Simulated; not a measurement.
# BrLi3, a composed functional: a self-consistent calculation at fixed positions

Program: an electronic-structure code (development build), plane waves with its own PAW datasets. The cell is a known structure type with other elements put in, at an estimated volume. It was generated, and needn't be a real material.

## Input

Lengths are in Å, energies in eV and positions fractional. Keys for the starting density, mixing and convergence are left out.

```yaml
crystal:
  lattice:
    - [0.0, 3.316845, 3.316845]
    - [3.316845, 0.0, 3.316845]
    - [3.316845, 3.316845, 0.0]
  atoms:
    - { symbol: Br, position: [0.0, 0.0, 0.0] }
    - { symbol: Li, position: [0.5, 0.5, 0.5] }
    - { symbol: Li, position: [0.25, 0.25, 0.25] }
    - { symbol: Li, position: [0.75, 0.75, 0.75] }
kpoints:
  mp_grid: { grid: [3, 3, 3], shift: [0, 0, 0] }
magnetization:
  spin_polarized: false
scf:
  occupations: { method: fermi_dirac }
hamiltonian:
  pseudopotentials: { kind: paw }
  xc: { preset: r2scan0, exx: 0.368 }
basis:
  ecutwfc: 500
```

## Result

The hybrid ran on the mesh above. Its free energy and density were then corrected to a 5×5×5 mesh, by adding the change that an r2SCAN run showed between the two meshes.

- Free energy: -3408.3904 eV per cell, -852.0976 eV per atom (its zero depends on the PAW datasets)
- Valence electrons: 16
- k-points at the start of the run: 4
- Spin: not polarised

Electrons near each atom are the smooth valence density's integral over a sphere (radii in Å: Br 1.40, Li 1.40). The spheres may overlap, only waves up to 11 Å⁻¹ are summed, and the values aren't ionic charges.

| Atom | Electrons |
|---|---|
| Br 1 | 6.02 |
| Li 2 | 2.55 |
| Li 3 | 2.53 |
| Li 4 | 2.53 |

Long-wave Fourier components of the smooth valence density, as its integral over the cell times exp(-iG·r), in electrons:

| h k l | d, Å | Re | Im |
|---|---|---|---|
| 0 0 1 | 3.830 | 1.94 | 0.00 |
| 0 1 0 | 3.830 | 1.94 | 0.00 |
| 1 0 0 | 3.830 | 1.94 | 0.00 |
| 1 1 1 | 3.830 | 1.94 | 0.00 |
| 0 1 1 | 3.317 | 1.46 | 0.00 |
| 1 0 1 | 3.317 | 1.46 | 0.00 |
| 1 1 0 | 3.317 | 1.46 | 0.00 |
| 0 1 -1 | 2.345 | 6.28 | 0.00 |
| 1 0 -1 | 2.345 | 6.28 | 0.00 |
| 1 1 2 | 2.345 | 6.28 | 0.00 |
| 1 2 1 | 2.345 | 6.28 | 0.00 |
| 1 -1 0 | 2.345 | 6.28 | 0.00 |
| 2 1 1 | 2.345 | 6.28 | 0.00 |
| 0 1 2 | 2.000 | -0.75 | 0.00 |

This state isn't known to be the ground state.
